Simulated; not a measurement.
# O6Cr2, PBE +U: a self-consistent calculation at fixed positions

Program: an electronic-structure code (development build), plane waves with its own PAW datasets. The cell is strained, with displaced atoms. It was generated, and needn't be a real material.

## Input

Lengths are in Å, energies in eV and positions fractional. Keys for the starting density, mixing and convergence are left out.

```yaml
crystal:
  lattice:
    - [2.4163264, 4.26941752, 0.03250143]
    - [2.41077481, -4.26631053, -0.00169473]
    - [-0.0369436, -0.02295063, -5.74674855]
  atoms:
    - { symbol: O, position: [0.14328916, 0.45000312, 0.73824329] }
    - { symbol: O, position: [0.45414954, 0.14479653, 0.2505001] }
    - { symbol: Cr, position: [0.90726514, 0.11259722, 0.73427846] }
    - { symbol: Cr, position: [0.1108727, 0.90525632, 0.24982113] }
    - { symbol: O, position: [0.87474739, 0.87329061, 0.99811395] }
    - { symbol: O, position: [0.88732407, 0.88399514, 0.49164866] }
    - { symbol: O, position: [0.64131984, 0.20053961, 0.75639121] }
    - { symbol: O, position: [0.19912625, 0.64870531, 0.25222163] }
kpoints:
  mp_grid: { grid: [4, 4, 3], shift: [0.0, 0.5, 0.0] }
magnetization:
  spin_polarized: true
  magnetic_field: -187.78
scf:
  occupations: { method: fermi_dirac }
hamiltonian:
  pseudopotentials: { kind: paw }
  xc: pbe
  hubbard:
    projectors: all-electron-ortho-atomic
    sites: [{ species: Cr, l: d, u: 6.19, j: 0.93 }]
basis:
  ecutwfc: 420
```

## Result

- Free energy: -10142.7243 eV per cell, -1267.8405 eV per atom (its zero depends on the PAW datasets)
- Energy extrapolated to zero smearing: -10142.7242 eV per cell
- Valence electrons: 64
- k-points at the start of the run: 24
- Spin: collinear, with every site's spin moment under 0.01 μB

Electrons near each atom are the smooth valence density's integral over a sphere (radii in Å: O 0.95, Cr 1.40). The spheres may overlap, only waves up to 11 Å⁻¹ are summed, and the values aren't ionic charges.

| Atom | Electrons |
|---|---|
| O 1 | 5.92 |
| O 2 | 5.87 |
| Cr 3 | 16.95 |
| Cr 4 | 17.27 |
| O 5 | 5.65 |
| O 6 | 5.75 |
| O 7 | 5.67 |
| O 8 | 5.77 |

Long-wave Fourier components of the smooth valence density, as its integral over the cell times exp(-iG·r), in electrons:

| h k l | d, Å | Re | Im |
|---|---|---|---|
| 0 0 1 | 5.746 | -1.41 | -0.33 |
| 1 -1 0 | 4.268 | 2.99 | -0.43 |
| 1 0 0 | 4.204 | 21.5 | -0.28 |
| 0 1 0 | 4.199 | 21.5 | -0.18 |
| 1 -1 -1 | 3.439 | 24.3 | -1.26 |
| 1 0 -1 | 3.417 | 16.1 | -3.25 |
| 1 -1 1 | 3.413 | -24.7 | -1.31 |
| 0 1 -1 | 3.402 | -18.6 | 4.75 |
| 0 1 1 | 3.379 | 17.5 | -3.21 |
| 1 0 1 | 3.369 | -18.7 | 3.71 |
| 0 0 2 | 2.873 | -26.1 | -1.35 |
| 2 -1 0 | 2.452 | 5.42 | 14.2 |
| 1 -2 0 | 2.450 | 4.86 | -14.1 |
| 1 1 0 | 2.413 | 14.1 | 15.9 |

This state isn't known to be the ground state.
